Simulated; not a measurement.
# Tl2Tm2Sr2Si2H2Ge2, PBE: a self-consistent calculation at fixed positions

Program: an electronic-structure code (development build), plane waves with its own PAW datasets. The cell is a stack of two films. It was generated, and needn't be a real material.

## Input

Lengths are in Å, energies in eV and positions fractional. Keys for the starting density, mixing and convergence are left out.

```yaml
crystal:
  lattice:
    - [3.984902, 0.020313, -0.082752]
    - [0.026349, 5.262409, 0.065006]
    - [-0.277898, 0.168296, 13.45289]
  atoms:
    - { symbol: Tl, position: [0.831093, 0.869239, 0.085172] }
    - { symbol: Tl, position: [0.877543, 0.36068, 0.287534] }
    - { symbol: Tm, position: [0.346154, 0.347668, 0.101118] }
    - { symbol: Tm, position: [0.378523, 0.860323, 0.277617] }
    - { symbol: Sr, position: [0.861974, 0.811801, 0.518926] }
    - { symbol: Sr, position: [0.372921, 0.818941, 0.82496] }
    - { symbol: Si, position: [0.357579, 0.375112, 0.438007] }
    - { symbol: Si, position: [0.8216, 0.383611, 0.724484] }
    - { symbol: H, position: [0.383717, 0.69846, 0.419214] }
    - { symbol: H, position: [0.878074, 0.708372, 0.724375] }
    - { symbol: Ge, position: [0.357963, 0.274047, 0.63089] }
    - { symbol: Ge, position: [0.811407, 0.269264, 0.908694] }
kpoints:
  mp_grid: { grid: [5, 4, 2], shift: [0.5, 0.5, 0.0] }
magnetization:
  spin_polarized: false
scf:
  occupations: { method: fermi_dirac, width: 0.1452 }
  lower_state_search: "off"
hamiltonian:
  pseudopotentials: { kind: paw }
  xc: pbe
basis:
  ecutwfc: 420
```

## Result

- Free energy: -65695.8897 eV per cell, -5474.6575 eV per atom (its zero depends on the PAW datasets)
- Energy extrapolated to zero smearing: -65695.2127 eV per cell
- Valence electrons: 130
- k-points at the start of the run: 20
- Spin: not polarised

Electrons near each atom are the smooth valence density's integral over a sphere (radii in Å: Tl 1.40, Tm 1.40, Sr 1.40, Si 1.40, H 0.66, Ge 1.40). The spheres may overlap, only waves up to 11 Å⁻¹ are summed, and the values aren't ionic charges.

| Atom | Electrons |
|---|---|
| Tl 1 | 11.34 |
| Tl 2 | 11.44 |
| Tm 3 | 20.84 |
| Tm 4 | 20.89 |
| Sr 5 | 8.02 |
| Sr 6 | 8.01 |
| Si 7 | 3.20 |
| Si 8 | 3.40 |
| H 9 | 0.70 |
| H 10 | 0.67 |
| Ge 11 | 13.01 |
| Ge 12 | 12.76 |

Long-wave Fourier components of the smooth valence density, as its integral over the cell times exp(-iG·r), in electrons:

| h k l | d, Å | Re | Im |
|---|---|---|---|
| 0 0 1 | 13.441 | 14.0 | -24.2 |
| 0 0 2 | 6.721 | -11.8 | -12.2 |
| 0 1 0 | 5.261 | -0.15 | -14.1 |
| 0 1 1 | 4.941 | 7.94 | -14.9 |
| 0 1 -1 | 4.858 | -13.6 | -8.45 |
| 0 0 3 | 4.480 | 4.09 | 10.6 |
| 0 1 2 | 4.194 | -19.2 | -2.56 |
| 0 1 -2 | 4.093 | 8.74 | -17.1 |
| 1 0 0 | 3.982 | -16.1 | -11.2 |
| 1 0 -1 | 3.862 | 10.2 | -1.65 |
| 1 0 1 | 3.776 | -9.90 | 11.3 |
| 1 0 -2 | 3.490 | 27.9 | 4.22 |
| 0 1 3 | 3.454 | 1.11 | 1.06 |
| 0 1 -3 | 3.369 | -1.37 | -18.2 |

This state isn't known to be the ground state.
